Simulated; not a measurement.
# F2P2S6, a composed functional: a self-consistent calculation at fixed positions

Program: an electronic-structure code (development build), plane waves with its own PAW datasets. The cell is a known structure type with other elements put in, at an estimated volume, with no exact symmetry. It was generated, and needn't be a real material.

## Input

Lengths are in Å, energies in eV and positions fractional. Keys for the starting density, mixing and convergence are left out.

```yaml
crystal:
  lattice:
    - [5.30055203, 3.46120716, -0.01378899]
    - [5.22770737, -3.34565033, 0.01417876]
    - [3.59503637, 0.06064475, -5.08373106]
  atoms:
    - { symbol: F, position: [0.237872, 0.76343, 0.002041] }
    - { symbol: F, position: [0.753238, 0.253522, 0.99878] }
    - { symbol: P, position: [0.154616, 0.161471, 0.415262] }
    - { symbol: P, position: [0.846172, 0.851338, 0.574121] }
    - { symbol: S, position: [0.783592, 0.227758, 0.488048] }
    - { symbol: S, position: [0.223135, 0.765108, 0.503388] }
    - { symbol: S, position: [0.205835, 0.191636, 0.672652] }
    - { symbol: S, position: [0.80594, 0.793417, 0.331605] }
    - { symbol: S, position: [0.322092, 0.321125, 0.060514] }
    - { symbol: S, position: [0.676502, 0.682189, 0.942435] }
kpoints:
  mp_grid: { grid: [4, 4, 4], shift: [0.5, 0.5, 0.5] }
magnetization:
  spin_polarized: false
scf:
  occupations: { method: fermi_dirac }
  lower_state_search: "off"
hamiltonian:
  pseudopotentials: { kind: paw }
  xc: { exchange: r2scan, correlation: pbe }
basis:
  ecutwfc: 500
```

## Result

- Free energy: -8565.9296 eV per cell, -856.5930 eV per atom (its zero depends on the PAW datasets)
- Energy extrapolated to zero smearing: -8565.7958 eV per cell
- Valence electrons: 60
- k-points at the start of the run: 32
- Spin: not polarised

Electrons near each atom are the smooth valence density's integral over a sphere (radii in Å: F 0.96, P 1.39, S 1.32). The spheres may overlap, only waves up to 11 Å⁻¹ are summed, and the values aren't ionic charges.

| Atom | Electrons |
|---|---|
| F 1 | 6.57 |
| F 2 | 6.57 |
| P 3 | 6.14 |
| P 4 | 6.17 |
| S 5 | 5.62 |
| S 6 | 5.50 |
| S 7 | 5.45 |
| S 8 | 5.51 |
| S 9 | 5.46 |
| S 10 | 5.34 |

Long-wave Fourier components of the smooth valence density, as its integral over the cell times exp(-iG·r), in electrons:

| h k l | d, Å | Re | Im |
|---|---|---|---|
| 1 0 0 | 5.370 | 5.15 | -0.17 |
| 0 1 0 | 5.302 | 4.43 | 0.01 |
| 0 0 1 | 5.084 | 2.29 | -0.51 |
| 1 1 1 | 5.000 | 8.79 | -0.56 |
| 1 0 1 | 4.638 | -6.66 | -0.42 |
| 0 1 1 | 4.549 | -6.61 | 0.19 |
| 1 1 0 | 4.298 | 6.94 | -0.22 |
| 1 -1 0 | 3.403 | -1.00 | -0.93 |
| 0 1 -1 | 3.159 | -6.20 | -0.31 |
| 1 0 -1 | 3.158 | -6.82 | 0.18 |
| 2 1 1 | 3.146 | 6.92 | -0.05 |
| 1 1 2 | 3.112 | 18.3 | 0.02 |
| 1 2 1 | 3.091 | 7.13 | -0.35 |
| 2 0 1 | 2.844 | -3.64 | -0.97 |

This state isn't known to be the ground state.
